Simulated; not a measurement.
# GeMg2, r2SCAN: a self-consistent calculation at fixed positions

Program: an electronic-structure code (development build), plane waves with its own PAW datasets. The cell matches entry 9009014 of the Crystallography Open Database, at 1.013 times its volume per atom.

## Input

Lengths are in Å, energies in eV and positions fractional. Keys for the starting density, mixing and convergence are left out.

```yaml
crystal:
  lattice:
    - [0.0, 3.203222, 3.203222]
    - [3.203222, 0.0, 3.203222]
    - [3.203222, 3.203222, 0.0]
  atoms:
    - { symbol: Ge, position: [0.0, 0.0, 0.0] }
    - { symbol: Mg, position: [0.25, 0.25, 0.25] }
    - { symbol: Mg, position: [0.75, 0.75, 0.75] }
kpoints:
  mp_grid: { grid: [5, 5, 5], shift: [0.0, 0.0, 0.0] }
magnetization:
  spin_polarized: false
scf:
  occupations: { method: fermi_dirac, width: 0.0589 }
  lower_state_search: "off"
hamiltonian:
  pseudopotentials: { kind: paw }
  xc: r2scan
basis:
  ecutwfc: 500
```

## Result

- Free energy: -8156.7204 eV per cell, -2718.9068 eV per atom (its zero depends on the PAW datasets)
- Energy extrapolated to zero smearing: -8156.7204 eV per cell
- Valence electrons: 34
- k-points at the start of the run: 10
- Spin: not polarised

Electrons near each atom are the smooth valence density's integral over a sphere (radii in Å: Ge 1.40, Mg 1.40). The spheres may overlap, only waves up to 11 Å⁻¹ are summed, and the values aren't ionic charges.

| Atom | Electrons |
|---|---|
| Ge 1 | 13.12 |
| Mg 2 | 8.90 |
| Mg 3 | 8.90 |

Long-wave Fourier components of the smooth valence density, as its integral over the cell times exp(-iG·r), in electrons:

| h k l | d, Å | Re | Im |
|---|---|---|---|
| 0 0 1 | 3.699 | 10.9 | 0.00 |
| 0 1 0 | 3.699 | 10.9 | 0.00 |
| 1 0 0 | 3.699 | 10.9 | 0.00 |
| 1 1 1 | 3.699 | 10.9 | 0.00 |
| 0 1 1 | 3.203 | -4.39 | 0.00 |
| 1 0 1 | 3.203 | -4.39 | 0.00 |
| 1 1 0 | 3.203 | -4.39 | 0.00 |
| 0 1 -1 | 2.265 | 20.3 | 0.00 |
| 1 0 -1 | 2.265 | 20.3 | 0.00 |
| 1 1 2 | 2.265 | 20.3 | 0.00 |
| 1 2 1 | 2.265 | 20.3 | 0.00 |
| 1 -1 0 | 2.265 | 20.3 | 0.00 |
| 2 1 1 | 2.265 | 20.3 | 0.00 |
| 0 1 2 | 1.932 | 6.95 | 0.00 |

This state isn't known to be the ground state.
